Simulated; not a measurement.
# CrCa7S8, r2SCAN: a self-consistent calculation at fixed positions

Program: an electronic-structure code (development build), plane waves with its own PAW datasets. The cell is a crystal's, with a point defect. It was generated, and needn't be a real material.

## Input

Lengths are in Å, energies in eV and positions fractional. Keys for the starting density, mixing and convergence are left out.

```yaml
crystal:
  lattice:
    - [0.0, 5.66858985, 5.66858985]
    - [5.66858985, 0.0, 5.66858985]
    - [5.66858985, 5.66858985, 0.0]
  atoms:
    - { symbol: Cr, position: [0.0, 0.0, 0.0], spin: 4.0 }
    - { symbol: Ca, position: [0.0, 0.0, 0.5] }
    - { symbol: Ca, position: [0.0, 0.5, 0.0] }
    - { symbol: Ca, position: [0.0, 0.5, 0.5] }
    - { symbol: Ca, position: [0.5, 0.0, 0.0] }
    - { symbol: Ca, position: [0.5, 0.0, 0.5] }
    - { symbol: Ca, position: [0.5, 0.5, 0.0] }
    - { symbol: Ca, position: [0.5, 0.5, 0.5] }
    - { symbol: S, position: [0.25, 0.25, 0.25] }
    - { symbol: S, position: [0.25, 0.25, 0.75] }
    - { symbol: S, position: [0.25, 0.75, 0.25] }
    - { symbol: S, position: [0.25, 0.75, 0.75] }
    - { symbol: S, position: [0.75, 0.25, 0.25] }
    - { symbol: S, position: [0.75, 0.25, 0.75] }
    - { symbol: S, position: [0.75, 0.75, 0.25] }
    - { symbol: S, position: [0.75, 0.75, 0.75] }
kpoints:
  mp_grid: { grid: [3, 3, 3], shift: [0.0, 0.0, 0.0] }
magnetization:
  spin_polarized: true
scf:
  occupations: { method: fermi_dirac, width: 0.0208 }
hamiltonian:
  pseudopotentials: { kind: paw }
  xc: r2scan
basis:
  ecutwfc: 500
```

## Result

- Free energy: -23416.0643 eV per cell, -1463.5040 eV per atom (its zero depends on the PAW datasets)
- Energy extrapolated to zero smearing: -23416.0640 eV per cell
- Valence electrons: 132
- k-points at the start of the run: 14 (the crystal's symmetry wasn't imposed)
- Spin: collinear
- Total spin moment of the cell: about 4.0 μB

Electrons near each atom are the smooth valence density's integral over a sphere (radii in Å: Cr 1.40, Ca 1.40, S 1.32). The spheres may overlap, only waves up to 11 Å⁻¹ are summed, and the values aren't ionic charges. The spin moments are the program's own, from other spheres that don't overlap.

| Atom | Electrons | Spin moment, μB |
|---|---|---|
| Cr 1 | 12.59 | 3.75 |
| Ca 2 | 8.44 | 0.00 |
| Ca 3 | 8.44 | 0.00 |
| Ca 4 | 8.45 | 0.00 |
| Ca 5 | 8.45 | 0.00 |
| Ca 6 | 8.44 | 0.00 |
| Ca 7 | 8.44 | 0.00 |
| Ca 8 | 8.45 | 0.00 |
| S 9 | 5.44 | 0.00 |
| S 10 | 5.41 | 0.00 |
| S 11 | 5.41 | 0.00 |
| S 12 | 5.40 | -0.04 |
| S 13 | 5.40 | -0.04 |
| S 14 | 5.41 | 0.00 |
| S 15 | 5.41 | 0.00 |
| S 16 | 5.44 | 0.00 |

Long-wave Fourier components of the smooth valence density, as its integral over the cell times exp(-iG·r), in electrons:

| h k l | d, Å | Re | Im |
|---|---|---|---|
| 1 1 1 | 6.545 | 4.08 | 0.00 |
| 0 0 1 | 6.545 | 4.08 | 0.00 |
| 0 1 0 | 6.545 | 4.08 | 0.00 |
| 1 0 0 | 6.545 | 4.08 | 0.00 |
| 0 1 1 | 5.669 | 4.10 | 0.00 |
| 1 0 1 | 5.669 | 3.98 | 0.00 |
| 1 1 0 | 5.669 | 3.98 | 0.00 |
| 1 2 1 | 4.008 | 4.00 | 0.00 |
| 2 1 1 | 4.008 | 3.90 | 0.00 |
| 0 1 -1 | 4.008 | 3.90 | 0.00 |
| 1 0 -1 | 4.008 | 4.00 | 0.00 |
| 1 1 2 | 4.008 | 4.00 | 0.00 |
| 1 -1 0 | 4.008 | 4.00 | 0.00 |
| 0 2 1 | 3.418 | 3.89 | 0.00 |

This state isn't known to be the ground state.
